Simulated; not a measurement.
# DyV2O8K3, a composed functional: a self-consistent calculation at fixed positions

Program: an electronic-structure code (development build), plane waves with its own PAW datasets. The cell is strained, with displaced atoms. It was generated, and needn't be a real material.

## Input

Lengths are in Å, energies in eV and positions fractional. Keys for the starting density, mixing and convergence are left out.

```yaml
crystal:
  lattice:
    - [5.56506634, -0.06250322, -0.05583155]
    - [-2.83666259, 5.08830587, 0.0771052]
    - [-0.07194357, 0.07319022, 7.60364082]
  atoms:
    - { symbol: Dy, position: [0.01166507, 0.9892778, 0.50009381] }
    - { symbol: V, position: [0.65902776, 0.34271212, 0.74909836] }
    - { symbol: V, position: [0.33117519, 0.65524388, 0.23963775] }
    - { symbol: O, position: [0.66406022, 0.33287009, 0.95960398] }
    - { symbol: O, position: [0.35376415, 0.67229747, 0.0310284] }
    - { symbol: O, position: [0.35254719, 0.18030489, 0.66580296] }
    - { symbol: O, position: [0.8310054, 0.17881241, 0.67582358] }
    - { symbol: O, position: [0.82714607, 0.65926073, 0.66695794] }
    - { symbol: O, position: [0.20516056, 0.35312087, 0.32207278] }
    - { symbol: O, position: [0.18410942, 0.84176313, 0.32767934] }
    - { symbol: O, position: [0.63717218, 0.8181106, 0.3324934] }
    - { symbol: K, position: [0.67034415, 0.32467391, 0.2927355] }
    - { symbol: K, position: [0.34731406, 0.67132812, 0.70268579] }
    - { symbol: K, position: [0.97359204, 0.99438389, 0.00577779] }
kpoints:
  mp_grid: { grid: [4, 4, 3], shift: [0.5, 0.0, 0.0] }
magnetization:
  spin_polarized: false
scf:
  occupations: { method: fermi_dirac, width: 0.0735 }
  lower_state_search: "off"
hamiltonian:
  pseudopotentials: { kind: paw }
  xc: { exchange: rpbe, correlation: pbe }
basis:
  ecutwfc: 420
```

## Result

- Free energy: -25639.1895 eV per cell, -1831.3707 eV per atom (its zero depends on the PAW datasets)
- Energy extrapolated to zero smearing: -25638.9336 eV per cell
- Valence electrons: 121
- k-points at the start of the run: 24
- Spin: not polarised

Electrons near each atom are the smooth valence density's integral over a sphere (radii in Å: Dy 1.40, V 1.40, O 0.95, K 1.40). The spheres may overlap, only waves up to 11 Å⁻¹ are summed, and the values aren't ionic charges.

| Atom | Electrons |
|---|---|
| Dy 1 | 18.35 |
| V 2 | 15.62 |
| V 3 | 15.66 |
| O 4 | 5.79 |
| O 5 | 5.81 |
| O 6 | 5.91 |
| O 7 | 5.72 |
| O 8 | 5.82 |
| O 9 | 5.82 |
| O 10 | 5.76 |
| O 11 | 5.84 |
| K 12 | 7.90 |
| K 13 | 7.90 |
| K 14 | 7.81 |

Long-wave Fourier components of the smooth valence density, as its integral over the cell times exp(-iG·r), in electrons:

| h k l | d, Å | Re | Im |
|---|---|---|---|
| 0 0 1 | 7.601 | -19.3 | -0.14 |
| 0 1 0 | 5.055 | 3.44 | 1.21 |
| 1 -1 0 | 4.919 | 6.62 | -1.25 |
| 1 0 0 | 4.830 | 0.80 | -0.48 |
| 0 1 1 | 4.247 | 2.18 | -1.05 |
| 1 -1 -1 | 4.180 | -31.7 | 3.95 |
| 0 1 -1 | 4.173 | -30.7 | 0.01 |
| 1 0 -1 | 4.091 | 4.50 | 1.92 |
| 1 -1 1 | 4.082 | 3.34 | 4.23 |
| 1 0 1 | 4.063 | -31.9 | 2.24 |
| 0 0 2 | 3.801 | -16.0 | -1.84 |
| 0 1 2 | 3.066 | 27.2 | 2.70 |
| 1 -1 -2 | 3.046 | 21.5 | -0.75 |
| 0 1 -2 | 3.011 | 23.5 | 1.61 |

This state isn't known to be the ground state.
